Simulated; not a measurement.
# CdTiO3, PBE +U with spin-orbit coupling: a self-consistent calculation at fixed positions

Program: an electronic-structure code (development build), plane waves with its own PAW datasets. The cell matches entry 1010902 of the Crystallography Open Database, at 0.974 times its volume per atom.

## Input

Lengths are in Å, energies in eV and positions fractional. Keys for the starting density, mixing and convergence are left out.

```yaml
crystal:
  lattice:
    - [3.716578, 0.0, 0.0]
    - [0.0, 3.716578, 0.0]
    - [0.0, 0.0, 3.716578]
  atoms:
    - { symbol: Cd, position: [0.0, 0.0, 0.0] }
    - { symbol: Ti, position: [0.5, 0.5, 0.5], spin: 1, spin_axis: [0.0, 0.0, 1.0] }
    - { symbol: O, position: [0.0, 0.0, 0.5] }
    - { symbol: O, position: [0.5, 0.0, 0.0] }
    - { symbol: O, position: [0.0, 0.5, 0.0] }
kpoints:
  mp_grid: { grid: [5, 5, 5], shift: [0.0, 0.0, 0.0] }
magnetization:
  noncollinear: true
  spin_orbit: true
scf:
  occupations: { method: cold, width: 0.2116 }
hamiltonian:
  pseudopotentials: { kind: paw_fr }
  xc: pbe
  hubbard:
    projectors: all-electron-ortho-atomic
    sites: [{ species: Ti, l: d, u_eff: 4.71 }]
basis:
  ecutwfc: 420
```

## Result

- Free energy: -12448.7218 eV per cell, -2489.7444 eV per atom (its zero depends on the PAW datasets)
- Energy extrapolated to zero smearing: -12448.7204 eV per cell
- Valence electrons: 50
- k-points at the start of the run: 18
- Spin: spinor wavefunctions
- Total spin moment of the cell: about (0.0, 0.0, 1.8) μB

Electrons near each atom are the smooth valence density's integral over a sphere (radii in Å: Cd 1.40, Ti 1.40, O 0.95). The spheres may overlap, only waves up to 11 Å⁻¹ are summed, and the values aren't ionic charges. The spin moments are the program's own, under a smooth weight round each atom that overlaps its neighbours', so an atom can show some of a neighbour's spin and they needn't add up to the total.

| Atom | Electrons | Spin moment (x, y, z), μB |
|---|---|---|
| Cd 1 | 21.02 | 0.00, 0.00, -0.01 |
| Ti 2 | 10.35 | 0.00, 0.00, 1.47 |
| O 3 | 5.85 | 0.00, 0.00, 0.01 |
| O 4 | 5.85 | 0.00, 0.00, 0.01 |
| O 5 | 5.85 | 0.00, 0.00, 0.01 |

Eigenvalues of the Hubbard occupation matrices (spin and orbital together):

- Ti 2 3d: 0.04 0.04 0.06 0.06 0.06 0.07 0.07 0.07 0.94 0.94

Long-wave Fourier components of the smooth valence density, as the integral over the cell of the density times exp(-iG·r), in electrons:

| h k l | d, Å | Re | Im |
|---|---|---|---|
| 0 0 1 | 3.717 | 11.7 | 0.00 |
| 0 1 0 | 3.717 | 11.7 | 0.00 |
| 1 0 0 | 3.717 | 11.7 | 0.00 |
| 0 1 1 | 2.628 | 14.5 | 0.00 |
| 0 1 -1 | 2.628 | 14.5 | 0.00 |
| 1 0 1 | 2.628 | 14.5 | 0.00 |
| 1 0 -1 | 2.628 | 14.5 | 0.00 |
| 1 1 0 | 2.628 | 14.5 | 0.00 |
| 1 -1 0 | 2.628 | 14.5 | 0.00 |
| 1 1 1 | 2.146 | -5.30 | 0.00 |
| 1 1 -1 | 2.146 | -5.30 | 0.00 |
| 1 -1 1 | 2.146 | -5.30 | 0.00 |
| 1 -1 -1 | 2.146 | -5.30 | 0.00 |
| 0 0 2 | 1.858 | 21.2 | 0.00 |

This state isn't known to be the ground state.
